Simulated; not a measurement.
# ReZnSr2O6, PBEsol +U with spin-orbit coupling: a self-consistent calculation at fixed positions

Program: an electronic-structure code (development build), plane waves with its own PAW datasets. The cell is a known structure type with other elements put in, at an estimated volume. It was generated, and needn't be a real material.

## Input

Lengths are in Å, energies in eV and positions fractional. Keys for the starting density, mixing and convergence are left out.

```yaml
crystal:
  lattice:
    - [0.0, 4.02766657, 4.02766657]
    - [4.02766657, 0.0, 4.02766657]
    - [4.02766657, 4.02766657, 0.0]
  atoms:
    - { symbol: Re, position: [0.0, 0.0, 0.0] }
    - { symbol: Zn, position: [0.5, 0.5, 0.5] }
    - { symbol: Sr, position: [0.25, 0.25, 0.25] }
    - { symbol: Sr, position: [0.75, 0.75, 0.75] }
    - { symbol: O, position: [0.763179681, 0.236820319, 0.236820319] }
    - { symbol: O, position: [0.236820319, 0.763179681, 0.763179681] }
    - { symbol: O, position: [0.236820319, 0.763179681, 0.236820319] }
    - { symbol: O, position: [0.763179681, 0.236820319, 0.763179681] }
    - { symbol: O, position: [0.236820319, 0.236820319, 0.763179681] }
    - { symbol: O, position: [0.763179681, 0.763179681, 0.236820319] }
kpoints:
  mp_grid: { grid: [4, 4, 4], shift: [0.0, 0.0, 0.0] }
magnetization:
  noncollinear: true
  spin_orbit: true
scf:
  occupations: { method: gaussian, width: 0.0414 }
hamiltonian:
  pseudopotentials: { kind: paw_fr }
  xc: pbesol
  hubbard:
    projectors: all-electron-ortho-atomic
    sites: [{ species: Re, l: d, u_eff: 3.24 }]
basis:
  ecutwfc: 420
```

## Result

- Free energy: -24398.0941 eV per cell, -2439.8094 eV per atom (its zero depends on the PAW datasets)
- Energy extrapolated to zero smearing: -24398.0910 eV per cell
- Valence electrons: 83
- k-points at the start of the run: 36 (the crystal's symmetry wasn't imposed)
- Spin: spinor wavefunctions, with every site's spin moment under 0.01 μB

Electrons near each atom are the smooth valence density's integral over a sphere (radii in Å: Re 1.40, Zn 1.40, Sr 1.40, O 0.95). The spheres may overlap, only waves up to 11 Å⁻¹ are summed, and the values aren't ionic charges.

| Atom | Electrons |
|---|---|
| Re 1 | 14.81 |
| Zn 2 | 11.45 |
| Sr 3 | 7.96 |
| Sr 4 | 7.96 |
| O 5 | 5.71 |
| O 6 | 5.71 |
| O 7 | 5.71 |
| O 8 | 5.71 |
| O 9 | 5.71 |
| O 10 | 5.71 |

Eigenvalues of the Hubbard occupation matrices (spin and orbital together):

- Re 1 5d: 0.39 0.39 0.41 0.41 0.42 0.42 0.47 0.47 0.70 0.70

Long-wave Fourier components of the smooth valence density, as its integral over the cell times exp(-iG·r), in electrons:

| h k l | d, Å | Re | Im |
|---|---|---|---|
| 0 0 1 | 4.651 | 3.76 | 0.00 |
| 0 1 0 | 4.651 | 3.76 | 0.00 |
| 1 0 0 | 4.651 | 3.76 | 0.00 |
| 1 1 1 | 4.651 | 3.76 | 0.00 |
| 0 1 1 | 4.028 | 18.0 | 0.00 |
| 1 0 1 | 4.028 | 18.0 | 0.00 |
| 1 1 0 | 4.028 | 17.9 | 0.00 |
| 0 1 -1 | 2.848 | 15.9 | 0.00 |
| 1 0 -1 | 2.848 | 15.9 | 0.00 |
| 1 1 2 | 2.848 | 15.9 | 0.00 |
| 1 2 1 | 2.848 | 15.9 | 0.00 |
| 1 -1 0 | 2.848 | 15.9 | 0.00 |
| 2 1 1 | 2.848 | 15.9 | 0.00 |
| 1 1 -1 | 2.429 | -1.88 | 0.00 |

A later search on this cell and these settings reached a state 25 meV per atom lower, so the state above isn't the ground state.
